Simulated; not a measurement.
# La2Fe2As2O2, r2SCAN +U: a self-consistent calculation at fixed positions

Program: an electronic-structure code (development build), plane waves with its own PAW datasets. The cell is strained, with displaced atoms. It was generated, and needn't be a real material.

## Input

Lengths are in Å, energies in eV and positions fractional. Keys for the starting density, mixing and convergence are left out.

```yaml
crystal:
  lattice:
    - [4.025916, -0.011287, -0.011052]
    - [-0.011287, 4.043731, 0.024119]
    - [-0.02394, 0.052245, 8.755725]
  atoms:
    - { symbol: La, position: [0.262095, 0.240982, 0.134949], spin: 0.0 }
    - { symbol: La, position: [0.753636, 0.763795, 0.854383], spin: 0.0 }
    - { symbol: Fe, position: [0.741125, 0.246617, 0.50127], spin: 4.0 }
    - { symbol: Fe, position: [0.247928, 0.75246, 0.503662], spin: -4.0 }
    - { symbol: As, position: [0.25943, 0.244218, 0.649061], spin: 0.0 }
    - { symbol: As, position: [0.742739, 0.737714, 0.34939], spin: 0.0 }
    - { symbol: O, position: [0.768524, 0.251478, 0.998429], spin: 0.0 }
    - { symbol: O, position: [0.260074, 0.751717, 0.996061], spin: 0.0 }
kpoints:
  mp_grid: { grid: [5, 5, 2], shift: [0.0, 0.0, 0.5] }
magnetization:
  spin_polarized: true
scf:
  occupations: { method: fermi_dirac }
hamiltonian:
  pseudopotentials: { kind: paw }
  xc: r2scan
  hubbard:
    projectors: all-electron-ortho-atomic
    sites: [{ species: Fe, l: d, u_eff: 6.57 }]
basis:
  ecutwfc: 500
```

## Result

- Free energy: -32372.7777 eV per cell, -4046.5972 eV per atom (its zero depends on the PAW datasets)
- Energy extrapolated to zero smearing: -32372.7777 eV per cell
- Valence electrons: 96
- k-points at the start of the run: 25
- Spin: collinear
- Total spin moment of the cell: about 0.0 μB

Electrons near each atom are the smooth valence density's integral over a sphere (radii in Å: La 1.40, Fe 1.40, As 1.40, O 0.95). The spheres may overlap, only waves up to 11 Å⁻¹ are summed, and the values aren't ionic charges. The spin moments are the program's own, from other spheres that don't overlap.

| Atom | Electrons | Spin moment, μB |
|---|---|---|
| La 1 | 8.29 | 0.00 |
| La 2 | 8.27 | 0.00 |
| Fe 3 | 15.59 | 3.36 |
| Fe 4 | 15.58 | -3.38 |
| As 5 | 14.59 | 0.00 |
| As 6 | 14.52 | 0.00 |
| O 7 | 5.76 | 0.00 |
| O 8 | 5.76 | 0.00 |

Long-wave Fourier components of the smooth valence density, as its integral over the cell times exp(-iG·r), in electrons:

| h k l | d, Å | Re | Im |
|---|---|---|---|
| 0 0 1 | 8.755 | -23.4 | 0.99 |
| 0 0 2 | 4.378 | 27.4 | -0.69 |
| 0 1 0 | 4.043 | 0.87 | -0.05 |
| 1 0 0 | 4.026 | -1.86 | -0.03 |
| 0 1 1 | 3.688 | 10.3 | 1.02 |
| 1 0 -1 | 3.665 | -9.20 | -0.48 |
| 0 1 -1 | 3.654 | -9.69 | -1.38 |
| 1 0 1 | 3.650 | 11.8 | 0.09 |
| 0 1 2 | 2.988 | -26.5 | -1.70 |
| 1 0 -2 | 2.971 | 27.3 | -1.25 |
| 1 0 2 | 2.955 | -26.9 | -0.20 |
| 0 1 -2 | 2.953 | 27.0 | 0.28 |
| 0 0 3 | 2.918 | -1.06 | 1.09 |
| 1 -1 0 | 2.861 | -4.04 | -1.50 |

This state isn't known to be the ground state.
